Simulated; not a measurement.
# B2Rb6P4, a composed functional: a self-consistent calculation at fixed positions

Program: an electronic-structure code (development build), plane waves with its own PAW datasets. The cell is strained, with displaced atoms. It was generated, and needn't be a real material.

## Input

Lengths are in Å, energies in eV and positions fractional. Keys for the starting density, mixing and convergence are left out.

```yaml
crystal:
  lattice:
    - [4.882129, 4.654122, -0.000621]
    - [4.895761, -4.668202, -0.009367]
    - [3.396957, -0.013237, -9.012968]
  atoms:
    - { symbol: B, position: [0.218159, 0.794482, 0.758538] }
    - { symbol: B, position: [0.774484, 0.23392, 0.259088] }
    - { symbol: Rb, position: [0.142701, 0.825848, 0.24382] }
    - { symbol: Rb, position: [0.868885, 0.163664, 0.753224] }
    - { symbol: P, position: [0.076601, 0.644713, 0.675308] }
    - { symbol: P, position: [0.325725, 0.898725, 0.852189] }
    - { symbol: P, position: [0.908309, 0.326975, 0.375226] }
    - { symbol: P, position: [0.632537, 0.053631, 0.188808] }
    - { symbol: Rb, position: [0.373244, 0.286036, 0.488569] }
    - { symbol: Rb, position: [0.761147, 0.612272, 0.031903] }
    - { symbol: Rb, position: [0.623722, 0.751975, 0.517971] }
    - { symbol: Rb, position: [0.216226, 0.33214, 0.003304] }
kpoints:
  mp_grid: { grid: [3, 3, 2], shift: [0.5, 0.0, 0.0] }
magnetization:
  spin_polarized: false
scf:
  occupations: { method: fermi_dirac }
  lower_state_search: "off"
hamiltonian:
  pseudopotentials: { kind: paw }
  xc: { exchange: { slater: 0.6, pbe: 0.4 }, correlation: vwn5 }
basis:
  ecutwfc: 420
```

## Result

- Free energy: -22648.2369 eV per cell, -1887.3531 eV per atom (its zero depends on the PAW datasets)
- Energy extrapolated to zero smearing: -22648.2365 eV per cell
- Valence electrons: 80
- k-points at the start of the run: 10
- Spin: not polarised

Electrons near each atom are the smooth valence density's integral over a sphere (radii in Å: B 1.15, Rb 1.40, P 1.39). The spheres may overlap, only waves up to 11 Å⁻¹ are summed, and the values aren't ionic charges.

| Atom | Electrons |
|---|---|
| B 1 | 3.26 |
| B 2 | 2.82 |
| Rb 3 | 7.45 |
| Rb 4 | 7.45 |
| P 5 | 4.55 |
| P 6 | 4.91 |
| P 7 | 4.56 |
| P 8 | 4.46 |
| Rb 9 | 7.46 |
| Rb 10 | 7.46 |
| Rb 11 | 7.46 |
| Rb 12 | 7.46 |

Long-wave Fourier components of the smooth valence density, as its integral over the cell times exp(-iG·r), in electrons:

| h k l | d, Å | Re | Im |
|---|---|---|---|
| 0 0 1 | 9.009 | -0.54 | -1.09 |
| 0 1 0 | 6.535 | 0.31 | -0.51 |
| 1 0 0 | 6.522 | 4.83 | -0.57 |
| 0 1 1 | 6.074 | -2.93 | 0.78 |
| 1 0 1 | 6.053 | 9.58 | 0.05 |
| 1 1 1 | 4.824 | 0.54 | -1.68 |
| 0 1 -1 | 4.748 | 0.30 | 0.20 |
| 1 0 -1 | 4.747 | 2.46 | -3.52 |
| 1 -1 0 | 4.661 | -2.81 | 0.54 |
| 1 1 0 | 4.573 | -2.79 | -2.21 |
| 0 0 2 | 4.505 | 1.90 | -1.28 |
| 0 1 2 | 4.247 | -10.0 | -0.76 |
| 1 0 2 | 4.237 | -10.1 | 0.36 |
| 1 -1 -1 | 4.143 | 5.45 | -2.65 |

This state isn't known to be the ground state.
